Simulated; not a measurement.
# CaO, r2SCAN: a self-consistent calculation at fixed positions

Program: an electronic-structure code (development build), plane waves with its own PAW datasets. The cell matches entry 9006702 of the Crystallography Open Database, at 1.044 times its volume per atom.

## Input

Lengths are in Å, energies in eV and positions fractional. Keys for the starting density, mixing and convergence are left out.

```yaml
crystal:
  lattice:
    - [0.0, 2.47307448, 2.47307448]
    - [2.47307448, 0.0, 2.47307448]
    - [2.47307448, 2.47307448, 0.0]
  atoms:
    - { symbol: Ca, position: [0.0, 0.0, 0.0] }
    - { symbol: O, position: [0.5, 0.5, 0.5] }
kpoints:
  mp_grid: { grid: [6, 6, 6], shift: [0.0, 0.0, 0.0] }
magnetization:
  spin_polarized: false
scf:
  occupations: { method: fermi_dirac }
hamiltonian:
  pseudopotentials: { kind: paw }
  xc: r2scan
basis:
  ecutwfc: 500
```

## Result

- Free energy: -2394.0129 eV per cell, -1197.0065 eV per atom (its zero depends on the PAW datasets)
- Energy extrapolated to zero smearing: -2394.0129 eV per cell
- Valence electrons: 16
- k-points at the start of the run: 16
- Spin: not polarised

Electrons near each atom are the smooth valence density's integral over a sphere (radii in Å: Ca 1.40, O 0.95). The spheres may overlap, only waves up to 11 Å⁻¹ are summed, and the values aren't ionic charges.

| Atom | Electrons |
|---|---|
| Ca 1 | 8.51 |
| O 2 | 5.65 |

Long-wave Fourier components of the smooth valence density, as its integral over the cell times exp(-iG·r), in electrons:

| h k l | d, Å | Re | Im |
|---|---|---|---|
| 0 0 1 | 2.856 | 0.96 | 0.00 |
| 0 1 0 | 2.856 | 0.96 | 0.00 |
| 1 0 0 | 2.856 | 0.96 | 0.00 |
| 1 1 1 | 2.856 | 0.96 | 0.00 |
| 0 1 1 | 2.473 | 8.66 | 0.00 |
| 1 0 1 | 2.473 | 8.66 | 0.00 |
| 1 1 0 | 2.473 | 8.66 | 0.00 |
| 1 2 1 | 1.749 | 5.21 | 0.00 |
| 2 1 1 | 1.749 | 5.21 | 0.00 |
| 0 1 -1 | 1.749 | 5.21 | 0.00 |
| 1 0 -1 | 1.749 | 5.21 | 0.00 |
| 1 1 2 | 1.749 | 5.21 | 0.00 |
| 1 -1 0 | 1.749 | 5.21 | 0.00 |
| 0 1 2 | 1.491 | 0.27 | 0.00 |

This state isn't known to be the ground state.
